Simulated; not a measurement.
# TaTe, PBE: a self-consistent calculation at fixed positions

Program: an electronic-structure code (development build), plane waves with its own PAW datasets. The cell is a known structure type with other elements put in, then strained and with its atoms displaced. It was generated, and needn't be a real material.

## Input

Lengths are in Å, energies in eV and positions fractional. Keys for the starting density, mixing and convergence are left out.

```yaml
crystal:
  lattice:
    - [0.004779, 3.093345, 3.085339]
    - [3.10728, -0.002779, 3.092897]
    - [3.099122, 3.092744, 0.005379]
  atoms:
    - { symbol: Ta, position: [0.993778, 0.995878, 0.007779] }
    - { symbol: Te, position: [0.48988, 0.509832, 0.54427] }
kpoints:
  mp_grid: { grid: [5, 5, 5], shift: [0.0, 0.0, 0.5] }
magnetization:
  spin_polarized: false
scf:
  occupations: { method: fermi_dirac }
  lower_state_search: "off"
hamiltonian:
  pseudopotentials: { kind: paw }
  xc: pbe
basis:
  ecutwfc: 420
```

## Result

- Free energy: -16909.9328 eV per cell, -8454.9664 eV per atom (its zero depends on the PAW datasets)
- Energy extrapolated to zero smearing: -16909.8544 eV per cell
- Valence electrons: 29
- k-points at the start of the run: 63
- Spin: not polarised

Electrons near each atom are the smooth valence density's integral over a sphere (radii in Å: Ta 1.40, Te 1.40). The spheres may overlap, only waves up to 11 Å⁻¹ are summed, and the values aren't ionic charges.

| Atom | Electrons |
|---|---|
| Ta 1 | 10.79 |
| Te 2 | 14.08 |

Long-wave Fourier components of the smooth valence density, as its integral over the cell times exp(-iG·r), in electrons:

| h k l | d, Å | Re | Im |
|---|---|---|---|
| 0 1 0 | 3.580 | -2.96 | 0.88 |
| 1 1 1 | 3.575 | -2.57 | 3.11 |
| 1 0 0 | 3.568 | -2.96 | -0.38 |
| 0 0 1 | 3.567 | -2.58 | 2.61 |
| 0 1 1 | 3.101 | 15.7 | -3.33 |
| 1 0 1 | 3.094 | 16.0 | -2.09 |
| 1 1 0 | 3.086 | 16.2 | 0.45 |
| 1 2 1 | 2.192 | 10.5 | -2.04 |
| 1 -1 0 | 2.192 | 10.8 | 0.89 |
| 1 1 2 | 2.189 | 9.84 | -3.65 |
| 0 1 -1 | 2.186 | 10.7 | 1.74 |
| 2 1 1 | 2.184 | 10.7 | -1.18 |
| 1 0 -1 | 2.183 | 10.4 | 2.60 |
| 0 2 1 | 1.871 | -1.98 | 2.07 |

This state isn't known to be the ground state.
